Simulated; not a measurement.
# Sr3P2, a composed functional: a self-consistent calculation at fixed positions

Program: an electronic-structure code (development build), plane waves with its own PAW datasets. The cell is a known structure type with other elements put in, at an estimated volume, with no exact symmetry. It was generated, and needn't be a real material.

## Input

Lengths are in Å, energies in eV and positions fractional. Keys for the starting density, mixing and convergence are left out.

```yaml
crystal:
  lattice:
    - [5.04660224, 0.01920516, 0.10054977]
    - [0.01920516, 5.04533657, -0.04126929]
    - [0.10054977, -0.04126929, 5.10063481]
  atoms:
    - { symbol: Sr, position: [0.010349, 0.493558, 0.500596] }
    - { symbol: Sr, position: [0.504537, 0.003977, 0.504031] }
    - { symbol: Sr, position: [0.504313, 0.497749, 0.007066] }
    - { symbol: P, position: [0.495813, 0.495939, 0.492472] }
    - { symbol: P, position: [0.003911, 0.999562, 0.996136] }
kpoints:
  mp_grid: { grid: [4, 4, 4], shift: [0.0, 0.0, 0.5] }
magnetization:
  spin_polarized: false
scf:
  occupations: { method: fermi_dirac }
  lower_state_search: "off"
hamiltonian:
  pseudopotentials: { kind: paw }
  xc: { exchange: { b88: 0.26, rpw86: 0.74 }, correlation: pbesol }
basis:
  ecutwfc: 420
```

## Result

- Free energy: -12285.6339 eV per cell, -2457.1268 eV per atom (its zero depends on the PAW datasets)
- Energy extrapolated to zero smearing: -12285.6320 eV per cell
- Valence electrons: 40
- k-points at the start of the run: 32
- Spin: not polarised

Electrons near each atom are the smooth valence density's integral over a sphere (radii in Å: Sr 1.40, P 1.39). The spheres may overlap, only waves up to 11 Å⁻¹ are summed, and the values aren't ionic charges.

| Atom | Electrons |
|---|---|
| Sr 1 | 8.32 |
| Sr 2 | 8.31 |
| Sr 3 | 8.29 |
| P 4 | 5.32 |
| P 5 | 4.24 |

Long-wave Fourier components of the smooth valence density, as its integral over the cell times exp(-iG·r), in electrons:

| h k l | d, Å | Re | Im |
|---|---|---|---|
| 0 0 1 | 5.097 | -7.39 | -0.21 |
| 0 1 0 | 5.045 | -7.35 | -0.67 |
| 1 0 0 | 5.043 | -7.36 | -0.27 |
| 1 0 1 | 3.659 | -0.10 | 0.72 |
| 0 1 -1 | 3.615 | -0.15 | -0.21 |
| 1 1 0 | 3.581 | -0.19 | 0.46 |
| 0 1 1 | 3.556 | -0.22 | 0.93 |
| 1 -1 0 | 3.552 | -0.20 | 0.31 |
| 1 0 -1 | 3.516 | -0.26 | 0.04 |
| 1 -1 1 | 2.970 | 13.6 | -1.13 |
| 1 1 1 | 2.953 | 13.5 | -0.95 |
| 1 1 -1 | 2.908 | 13.3 | -0.17 |
| 1 -1 -1 | 2.862 | 13.0 | -0.33 |
| 0 0 2 | 2.549 | 13.5 | -0.32 |

This state isn't known to be the ground state.
